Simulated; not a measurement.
# Co2V2O8, PBE +U: a self-consistent calculation at fixed positions

Program: an electronic-structure code (development build), plane waves with its own PAW datasets. The cell is a known structure type with other elements put in, at an estimated volume. It was generated, and needn't be a real material.

## Input

Lengths are in Å, energies in eV and positions fractional. Keys for the starting density, mixing and convergence are left out.

```yaml
crystal:
  lattice:
    - [4.67697873, 0.0, 0.0]
    - [0.0, 5.5778062, 0.0]
    - [-0.09621169, 0.0, 4.83482466]
  atoms:
    - { symbol: Co, position: [0.5, 0.6856, 0.25] }
    - { symbol: Co, position: [0.5, 0.3144, 0.75] }
    - { symbol: V, position: [0.0, 0.18, 0.25] }
    - { symbol: V, position: [0.0, 0.82, 0.75] }
    - { symbol: O, position: [0.211, 0.102, 0.943] }
    - { symbol: O, position: [0.789, 0.102, 0.557] }
    - { symbol: O, position: [0.789, 0.898, 0.057] }
    - { symbol: O, position: [0.211, 0.898, 0.443] }
    - { symbol: O, position: [0.25, 0.374, 0.393] }
    - { symbol: O, position: [0.75, 0.374, 0.107] }
    - { symbol: O, position: [0.75, 0.626, 0.607] }
    - { symbol: O, position: [0.25, 0.626, 0.893] }
kpoints:
  mp_grid: { grid: [4, 3, 4], shift: [0.0, 0.0, 0.0] }
magnetization:
  spin_polarized: true
scf:
  occupations: { method: fermi_dirac }
hamiltonian:
  pseudopotentials: { kind: paw }
  xc: pbe
  hubbard:
    projectors: all-electron-ortho-atomic
    sites:
      - { species: Co, l: d, u_eff: 1.52 }
      - { species: V, l: d, u_eff: 6.85 }
basis:
  ecutwfc: 420
```

## Result

- Free energy: -20599.3207 eV per cell, -1716.6101 eV per atom (its zero depends on the PAW datasets)
- Energy extrapolated to zero smearing: -20599.2938 eV per cell
- Valence electrons: 108
- k-points at the start of the run: 26 (the crystal's symmetry wasn't imposed)
- Spin: collinear
- Total spin moment of the cell: about 0.0 μB

Electrons near each atom are the smooth valence density's integral over a sphere (radii in Å: Co 1.39, V 1.40, O 0.95). The spheres may overlap, only waves up to 11 Å⁻¹ are summed, and the values aren't ionic charges. The spin moments are the program's own, from other spheres that don't overlap.

| Atom | Electrons | Spin moment, μB |
|---|---|---|
| Co 1 | 16.24 | 2.81 |
| Co 2 | 16.24 | -2.81 |
| V 3 | 14.10 | -0.01 |
| V 4 | 14.10 | 0.01 |
| O 5 | 5.70 | -0.16 |
| O 6 | 5.70 | -0.16 |
| O 7 | 5.70 | 0.16 |
| O 8 | 5.70 | 0.16 |
| O 9 | 5.70 | -0.02 |
| O 10 | 5.70 | -0.02 |
| O 11 | 5.70 | 0.02 |
| O 12 | 5.70 | 0.02 |

Long-wave Fourier components of the smooth valence density, as its integral over the cell times exp(-iG·r), in electrons:

| h k l | d, Å | Re | Im |
|---|---|---|---|
| 0 1 0 | 5.578 | -0.39 | 0.00 |
| 1 0 0 | 4.676 | -3.30 | 0.00 |
| 0 1 1 | 3.653 | 3.49 | 0.00 |
| 0 1 -1 | 3.653 | -3.49 | 0.00 |
| 1 1 0 | 3.583 | 21.8 | 0.00 |
| 1 -1 0 | 3.583 | 21.8 | 0.00 |
| 1 1 -1 | 2.900 | 35.8 | 0.00 |
| 1 -1 -1 | 2.900 | -35.8 | 0.00 |
| 1 1 1 | 2.858 | -34.9 | 0.00 |
| 1 -1 1 | 2.858 | 34.9 | 0.00 |
| 0 2 0 | 2.789 | -21.6 | 0.00 |
| 0 0 2 | 2.417 | -20.7 | 0.00 |
| 0 2 1 | 2.416 | -11.9 | 0.00 |
| 0 2 -1 | 2.416 | 11.9 | 0.00 |

This state isn't known to be the ground state.
